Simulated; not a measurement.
# K2ScF6Na, PBE: a self-consistent calculation at fixed positions

Program: an electronic-structure code (development build), plane waves with its own PAW datasets. The cell is strained, with displaced atoms. It was generated, and needn't be a real material.

## Input

Lengths are in Å, energies in eV and positions fractional. Keys for the starting density, mixing and convergence are left out.

```yaml
crystal:
  lattice:
    - [0.03092, 4.120839, 4.133121]
    - [4.129811, 0.036537, 4.127503]
    - [4.187453, 4.172864, -0.021106]
  atoms:
    - { symbol: K, position: [0.242566, 0.248567, 0.245454] }
    - { symbol: K, position: [0.768885, 0.755677, 0.745633] }
    - { symbol: Sc, position: [0.006202, 0.990405, 0.988996] }
    - { symbol: F, position: [0.754703, 0.251378, 0.227299] }
    - { symbol: F, position: [0.24408, 0.763619, 0.240744] }
    - { symbol: F, position: [0.221459, 0.779272, 0.774947] }
    - { symbol: F, position: [0.758074, 0.237752, 0.764742] }
    - { symbol: F, position: [0.23694, 0.228517, 0.773728] }
    - { symbol: F, position: [0.762971, 0.764282, 0.249412] }
    - { symbol: Na, position: [0.506961, 0.495623, 0.500401] }
kpoints:
  mp_grid: { grid: [4, 4, 4], shift: [0.0, 0.0, 0.5] }
magnetization:
  spin_polarized: false
scf:
  occupations: { method: methfessel_paxton, width: 0.0119 }
  lower_state_search: "off"
hamiltonian:
  pseudopotentials: { kind: paw }
  xc: pbe
total_charge: 2
basis:
  ecutwfc: 420
```

## Result

- Free energy: -11566.6674 eV per cell, -1156.6667 eV per atom (its zero depends on the PAW datasets)
- Energy extrapolated to zero smearing: -11566.6673 eV per cell
- Valence electrons: 78
- k-points at the start of the run: 32
- Spin: not polarised

Electrons near each atom are the smooth valence density's integral over a sphere (radii in Å: K 1.40, Sc 1.40, F 0.96, Na 1.40). The spheres may overlap, only waves up to 11 Å⁻¹ are summed, and the values aren't ionic charges.

| Atom | Electrons |
|---|---|
| K 1 | 7.79 |
| K 2 | 7.79 |
| Sc 3 | 10.86 |
| F 4 | 6.53 |
| F 5 | 6.55 |
| F 6 | 6.70 |
| F 7 | 6.59 |
| F 8 | 6.58 |
| F 9 | 6.59 |
| Na 10 | 8.60 |

Long-wave Fourier components of the smooth valence density, as its integral over the cell times exp(-iG·r), in electrons:

| h k l | d, Å | Re | Im |
|---|---|---|---|
| 0 0 1 | 4.828 | 4.41 | 0.53 |
| 1 1 1 | 4.795 | 2.77 | 0.84 |
| 1 0 0 | 4.747 | 4.59 | 0.05 |
| 0 1 0 | 4.739 | 4.41 | 0.23 |
| 0 1 1 | 4.142 | 15.1 | 1.36 |
| 1 1 0 | 4.141 | 15.1 | -0.01 |
| 1 0 1 | 4.128 | 14.8 | 0.23 |
| 1 1 2 | 2.956 | 12.4 | 0.47 |
| 1 0 -1 | 2.938 | 12.5 | -3.11 |
| 0 1 -1 | 2.929 | 12.3 | -2.37 |
| 1 2 1 | 2.919 | 12.4 | 1.90 |
| 2 1 1 | 2.918 | 12.0 | 0.75 |
| 1 -1 0 | 2.893 | 12.3 | -3.31 |
| 0 1 2 | 2.517 | -3.69 | 1.22 |

This state isn't known to be the ground state.
